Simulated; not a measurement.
# ThTe, HSE06 with spin-orbit coupling: a self-consistent calculation at fixed positions

Program: an electronic-structure code (development build), plane waves with its own PAW datasets. The cell matches entry 1539714 of the Crystallography Open Database, at 1.038 times its volume per atom.

## Input

Lengths are in Å, energies in eV and positions fractional. Keys for the starting density, mixing and convergence are left out.

```yaml
crystal:
  lattice:
    - [3.885915, 0.0, 0.0]
    - [0.0, 3.885915, 0.0]
    - [0.0, 0.0, 3.885915]
  atoms:
    - { symbol: Th, position: [0.5, 0.5, 0.5] }
    - { symbol: Te, position: [0.0, 0.0, 0.0] }
kpoints:
  mp_grid: { grid: [3, 3, 3], shift: [0, 0, 0] }
magnetization:
  noncollinear: true
  spin_orbit: true
scf:
  occupations: { method: fermi_dirac }
hamiltonian:
  pseudopotentials: { kind: paw_fr }
  xc: hse06
basis:
  ecutwfc: 420
```

## Result

The hybrid ran on the mesh above. Its free energy and density were then corrected to a 5×5×5 mesh, by adding the change that a PBE run showed between the two meshes.

- Free energy: -20252.8868 eV per cell, -10126.4434 eV per atom (its zero depends on the PAW datasets)
- Valence electrons: 28
- k-points at the start of the run: 4
- Spin: spinor wavefunctions, with every site's spin moment under 0.01 μB

Electrons near each atom are the smooth valence density's integral over a sphere (radii in Å: Th 1.40, Te 1.40). The spheres may overlap, only waves up to 11 Å⁻¹ are summed, and the values aren't ionic charges.

| Atom | Electrons |
|---|---|
| Th 1 | 8.44 |
| Te 2 | 14.21 |

Long-wave Fourier components of the smooth valence density, as its integral over the cell times exp(-iG·r), in electrons:

| h k l | d, Å | Re | Im |
|---|---|---|---|
| 0 0 1 | 3.886 | 5.60 | 0.00 |
| 0 1 0 | 3.886 | 5.60 | 0.00 |
| 1 0 0 | 3.886 | 5.60 | 0.00 |
| 0 1 1 | 2.748 | 11.7 | 0.00 |
| 0 1 -1 | 2.748 | 11.7 | 0.00 |
| 1 0 1 | 2.748 | 11.7 | 0.00 |
| 1 0 -1 | 2.748 | 11.7 | 0.00 |
| 1 1 0 | 2.748 | 11.7 | 0.00 |
| 1 -1 0 | 2.748 | 11.7 | 0.00 |
| 1 1 1 | 2.244 | 5.29 | 0.00 |
| 1 1 -1 | 2.244 | 5.29 | 0.00 |
| 1 -1 1 | 2.244 | 5.29 | 0.00 |
| 1 -1 -1 | 2.244 | 5.29 | 0.00 |
| 0 0 2 | 1.943 | 6.70 | 0.00 |

This state isn't known to be the ground state.
